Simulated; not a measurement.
# F6OsK2, r2SCAN: a self-consistent calculation at fixed positions

Program: an electronic-structure code (development build), plane waves with its own PAW datasets. The cell is a known structure type with other elements put in, then strained and with its atoms displaced. It was generated, and needn't be a real material.

## Input

Lengths are in Å, energies in eV and positions fractional. Keys for the starting density, mixing and convergence are left out.

```yaml
crystal:
  lattice:
    - [5.639548, -0.021215, -0.108379]
    - [-2.838146, 4.86846, 0.111899]
    - [-0.087306, 0.05368, 4.665317]
  atoms:
    - { symbol: F, position: [0.147568, 0.859138, 0.257051] }
    - { symbol: F, position: [0.170205, 0.322877, 0.247401] }
    - { symbol: F, position: [0.71239, 0.864584, 0.261814] }
    - { symbol: F, position: [0.879449, 0.172445, 0.738469] }
    - { symbol: F, position: [0.309389, 0.160002, 0.784123] }
    - { symbol: F, position: [0.879789, 0.732523, 0.727299] }
    - { symbol: Os, position: [0.001467, 0.019163, 0.968866] }
    - { symbol: K, position: [0.327177, 0.646347, 0.728206] }
    - { symbol: K, position: [0.663849, 0.301882, 0.224271] }
kpoints:
  mp_grid: { grid: [4, 4, 4], shift: [0.5, 0.5, 0.5] }
magnetization:
  spin_polarized: false
scf:
  occupations: { method: fermi_dirac }
  lower_state_search: "off"
hamiltonian:
  pseudopotentials: { kind: paw }
  xc: r2scan
basis:
  ecutwfc: 500
```

## Result

- Free energy: -19342.8350 eV per cell, -2149.2039 eV per atom (its zero depends on the PAW datasets)
- Energy extrapolated to zero smearing: -19342.6857 eV per cell
- Valence electrons: 76
- k-points at the start of the run: 32
- Spin: not polarised

Electrons near each atom are the smooth valence density's integral over a sphere (radii in Å: F 0.96, Os 1.40, K 1.40). The spheres may overlap, only waves up to 11 Å⁻¹ are summed, and the values aren't ionic charges.

| Atom | Electrons |
|---|---|
| F 1 | 6.77 |
| F 2 | 6.76 |
| F 3 | 6.76 |
| F 4 | 6.96 |
| F 5 | 6.90 |
| F 6 | 6.84 |
| Os 7 | 16.71 |
| K 8 | 7.84 |
| K 9 | 7.84 |

Long-wave Fourier components of the smooth valence density, as its integral over the cell times exp(-iG·r), in electrons:

| h k l | d, Å | Re | Im |
|---|---|---|---|
| 1 -1 0 | 4.890 | 16.9 | 2.52 |
| 1 0 0 | 4.861 | 18.1 | -2.06 |
| 0 1 0 | 4.857 | 17.1 | -3.09 |
| 0 0 1 | 4.662 | 11.4 | 1.92 |
| 1 -1 -1 | 3.452 | 11.7 | -4.23 |
| 0 1 1 | 3.403 | 8.29 | -4.28 |
| 1 0 -1 | 3.400 | 5.40 | -4.52 |
| 1 0 1 | 3.330 | 10.9 | 2.60 |
| 0 1 -1 | 3.325 | 11.2 | -5.14 |
| 1 -1 1 | 3.302 | 7.66 | 2.07 |
| 2 -1 0 | 2.818 | 8.76 | -0.35 |
| 1 -2 0 | 2.816 | 7.92 | -2.98 |
| 1 1 0 | 2.799 | 8.51 | 3.48 |
| 2 -1 -1 | 2.453 | 8.06 | -1.34 |

This state isn't known to be the ground state.
